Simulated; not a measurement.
# Yb2Cs6, PBE: a self-consistent calculation at fixed positions

Program: an electronic-structure code (development build), plane waves with its own PAW datasets. The cell is a known structure type with other elements put in, at an estimated volume. It was generated, and needn't be a real material.

## Input

Lengths are in Å, energies in eV and positions fractional. Keys for the starting density, mixing and convergence are left out.

```yaml
crystal:
  lattice:
    - [10.84644316, 0.0, 0.0]
    - [0.0, 5.42322158, 0.0]
    - [0.0, 0.0, 5.42322158]
  atoms:
    - { symbol: Yb, position: [0.0, 0.0, 0.0] }
    - { symbol: Yb, position: [0.5, 0.0, 0.0] }
    - { symbol: Cs, position: [0.0, 0.5, 0.5] }
    - { symbol: Cs, position: [0.5, 0.5, 0.5] }
    - { symbol: Cs, position: [0.25, 0.0, 0.5] }
    - { symbol: Cs, position: [0.75, 0.0, 0.5] }
    - { symbol: Cs, position: [0.25, 0.5, 0.0] }
    - { symbol: Cs, position: [0.75, 0.5, 0.0] }
kpoints:
  mp_grid: { grid: [2, 4, 4], shift: [0.0, 0.5, 0.5] }
magnetization:
  spin_polarized: true
scf:
  occupations: { method: fermi_dirac }
hamiltonian:
  pseudopotentials: { kind: paw }
  xc: pbe
basis:
  ecutwfc: 420
```

## Result

- Free energy: -61607.6447 eV per cell, -7700.9556 eV per atom (its zero depends on the PAW datasets)
- Energy extrapolated to zero smearing: -61607.4283 eV per cell
- Valence electrons: 102
- k-points at the start of the run: 6
- Spin: collinear, with every site's spin moment under 0.01 μB

Electrons near each atom are the smooth valence density's integral over a sphere (radii in Å: Yb 1.40, Cs 1.40). The spheres may overlap, only waves up to 11 Å⁻¹ are summed, and the values aren't ionic charges.

| Atom | Electrons |
|---|---|
| Yb 1 | 22.07 |
| Yb 2 | 22.07 |
| Cs 3 | 6.73 |
| Cs 4 | 6.73 |
| Cs 5 | 6.73 |
| Cs 6 | 6.73 |
| Cs 7 | 6.73 |
| Cs 8 | 6.73 |

Long-wave Fourier components of the smooth valence density, as its integral over the cell times exp(-iG·r), in electrons:

| h k l | d, Å | Re | Im |
|---|---|---|---|
| 0 0 1 | 5.423 | 29.5 | 0.00 |
| 0 1 0 | 5.423 | 29.5 | 0.00 |
| 2 0 0 | 5.423 | 29.6 | 0.00 |
| 0 1 1 | 3.835 | 28.3 | 0.00 |
| 0 1 -1 | 3.835 | 28.3 | 0.00 |
| 2 0 1 | 3.835 | 28.3 | 0.00 |
| 2 0 -1 | 3.835 | 28.3 | 0.00 |
| 2 1 0 | 3.835 | 28.3 | 0.00 |
| 2 -1 0 | 3.835 | 28.3 | 0.00 |
| 2 1 1 | 3.131 | 52.6 | 0.00 |
| 2 1 -1 | 3.131 | 52.6 | 0.00 |
| 2 -1 1 | 3.131 | 52.6 | 0.00 |
| 2 -1 -1 | 3.131 | 52.6 | 0.00 |
| 0 0 2 | 2.712 | 45.2 | 0.00 |

This state isn't known to be the ground state.
